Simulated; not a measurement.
# Co4Si2O8, a composed functional: a self-consistent calculation at fixed positions

Program: an electronic-structure code (development build), plane waves with its own PAW datasets. The cell is a known structure type with other elements put in, at an estimated volume. It was generated, and needn't be a real material.

## Input

Lengths are in Å, energies in eV and positions fractional. Keys for the starting density, mixing and convergence are left out.

```yaml
crystal:
  lattice:
    - [-2.85746512, 0.0, 4.80446385]
    - [2.85746512, 0.0, 4.80446385]
    - [2.85746512, 5.59658582, 0.0]
  atoms:
    - { symbol: Co, position: [0.48148, 0.48148, 0.25] }
    - { symbol: Co, position: [0.76852, 0.76852, 0.25] }
    - { symbol: Co, position: [0.51852, 0.51852, 0.75] }
    - { symbol: Co, position: [0.23148, 0.23148, 0.75] }
    - { symbol: Si, position: [0.125, 0.125, 0.25] }
    - { symbol: Si, position: [0.875, 0.875, 0.75] }
    - { symbol: O, position: [0.3222, 0.1386, 0.0968] }
    - { symbol: O, position: [0.1386, 0.3222, 0.4032] }
    - { symbol: O, position: [0.2646, 0.7746, 0.4032] }
    - { symbol: O, position: [0.7746, 0.2646, 0.0968] }
    - { symbol: O, position: [0.6778, 0.8614, 0.9032] }
    - { symbol: O, position: [0.8614, 0.6778, 0.5968] }
    - { symbol: O, position: [0.7354, 0.2254, 0.5968] }
    - { symbol: O, position: [0.2254, 0.7354, 0.9032] }
kpoints:
  mp_grid: { grid: [4, 4, 3], shift: [0.5, 0.5, 0.0] }
magnetization:
  spin_polarized: false
scf:
  occupations: { method: fermi_dirac }
  lower_state_search: "off"
hamiltonian:
  pseudopotentials: { kind: paw }
  xc: { exchange: r2scan, correlation: pbesol }
basis:
  ecutwfc: 500
```

## Result

- Free energy: -26386.2837 eV per cell, -1884.7346 eV per atom (its zero depends on the PAW datasets)
- Energy extrapolated to zero smearing: -26386.2714 eV per cell
- Valence electrons: 124
- k-points at the start of the run: 16
- Spin: not polarised

Electrons near each atom are the smooth valence density's integral over a sphere (radii in Å: Co 1.39, Si 1.40, O 0.95). The spheres may overlap, only waves up to 11 Å⁻¹ are summed, and the values aren't ionic charges.

| Atom | Electrons |
|---|---|
| Co 1 | 16.36 |
| Co 2 | 16.36 |
| Co 3 | 16.36 |
| Co 4 | 16.36 |
| Si 5 | 7.08 |
| Si 6 | 7.08 |
| O 7 | 5.85 |
| O 8 | 5.85 |
| O 9 | 5.85 |
| O 10 | 5.85 |
| O 11 | 5.85 |
| O 12 | 5.85 |
| O 13 | 5.85 |
| O 14 | 5.85 |

Long-wave Fourier components of the smooth valence density, as the integral over the cell of the density times exp(-iG·r), in electrons:

| h k l | d, Å | Re | Im |
|---|---|---|---|
| 0 1 0 | 4.498 | -19.8 | 0.00 |
| 0 1 1 | 4.498 | 19.8 | 0.00 |
| 1 0 0 | 4.498 | -19.8 | 0.00 |
| 1 0 -1 | 4.498 | -19.8 | 0.00 |
| 1 1 1 | 3.645 | 3.86 | 0.00 |
| 1 1 -1 | 3.645 | -3.86 | 0.00 |
| 0 1 2 | 2.971 | 5.80 | 0.00 |
| 0 1 -1 | 2.971 | -5.80 | 0.00 |
| 1 0 1 | 2.971 | 5.80 | 0.00 |
| 1 0 -2 | 2.971 | 5.80 | 0.00 |
| 0 0 2 | 2.798 | -37.8 | 0.00 |
| 1 2 0 | 2.711 | -35.6 | 0.00 |
| 1 2 1 | 2.711 | -35.6 | 0.00 |
| 2 1 0 | 2.711 | -35.6 | 0.00 |

This state isn't known to be the ground state. Spin polarisation was switched off, and a magnetic state may lie much lower.
